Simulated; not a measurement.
# Cs3KTe4Mn2, a composed functional: a self-consistent calculation at fixed positions

Program: an electronic-structure code (development build), plane waves with its own PAW datasets. The cell is a crystal's, with a point defect. It was generated, and needn't be a real material.

## Input

Lengths are in Å, energies in eV and positions fractional. Keys for the starting density, mixing and convergence are left out.

```yaml
crystal:
  lattice:
    - [-0.007723, 0.02738, 6.93287]
    - [7.835752, 0.046063, -0.008615]
    - [3.965695, 7.409845, -3.441598]
  atoms:
    - { symbol: Cs, position: [0.143322, 0.180848, 0.318139] }
    - { symbol: Cs, position: [0.825098, 0.834533, 0.677756] }
    - { symbol: K, position: [0.334618, 0.454369, 0.70045] }
    - { symbol: Cs, position: [0.608627, 0.525237, 0.250068] }
    - { symbol: Te, position: [0.918827, 0.286664, 0.82029] }
    - { symbol: Te, position: [0.094673, 0.67928, 0.232625] }
    - { symbol: Te, position: [0.551533, 0.09347, 0.182327] }
    - { symbol: Te, position: [0.402845, 0.925165, 0.777467] }
    - { symbol: Mn, position: [0.231081, 0.009415, 0.96687] }
    - { symbol: Mn, position: [0.728823, 0.011593, 0.007125] }
kpoints:
  mp_grid: { grid: [3, 3, 3], shift: [0.0, 0.5, 0.5] }
magnetization:
  spin_polarized: false
scf:
  occupations: { method: gaussian, width: 0.0714 }
  lower_state_search: "off"
hamiltonian:
  pseudopotentials: { kind: paw }
  xc: { exchange: b88, correlation: pbe }
basis:
  ecutwfc: 420
```

## Result

- Free energy: -54442.9195 eV per cell, -5444.2920 eV per atom (its zero depends on the PAW datasets)
- Energy extrapolated to zero smearing: -54442.9050 eV per cell
- Valence electrons: 130
- k-points at the start of the run: 14
- Spin: not polarised

Electrons near each atom are the smooth valence density's integral over a sphere (radii in Å: Cs 1.40, K 1.40, Te 1.40, Mn 1.40). The spheres may overlap, only waves up to 11 Å⁻¹ are summed, and the values aren't ionic charges.

| Atom | Electrons |
|---|---|
| Cs 1 | 6.72 |
| Cs 2 | 6.70 |
| K 3 | 7.83 |
| Cs 4 | 6.71 |
| Te 5 | 14.16 |
| Te 6 | 14.11 |
| Te 7 | 14.19 |
| Te 8 | 14.18 |
| Mn 9 | 14.20 |
| Mn 10 | 14.11 |

Long-wave Fourier components of the smooth valence density, as its integral over the cell times exp(-iG·r), in electrons:

| h k l | d, Å | Re | Im |
|---|---|---|---|
| 0 0 1 | 7.400 | 35.5 | 2.11 |
| 0 1 1 | 6.959 | 35.9 | -0.27 |
| 0 1 0 | 6.891 | 35.1 | -5.65 |
| 1 0 0 | 6.297 | -2.87 | -6.21 |
| 1 0 -1 | 6.259 | -4.70 | 3.17 |
| 1 -1 -1 | 5.198 | 0.60 | -2.74 |
| 1 1 0 | 5.186 | -8.93 | 1.26 |
| 1 1 1 | 4.275 | 26.3 | -2.92 |
| 1 -1 -2 | 4.257 | 21.4 | 4.09 |
| 1 -1 0 | 4.250 | -23.6 | 1.20 |
| 1 1 -1 | 4.220 | -27.8 | -3.47 |
| 0 1 2 | 4.197 | 30.5 | -2.30 |
| 0 1 -1 | 4.153 | 23.3 | -12.2 |
| 1 0 1 | 4.035 | 0.07 | 4.21 |

This state isn't known to be the ground state.
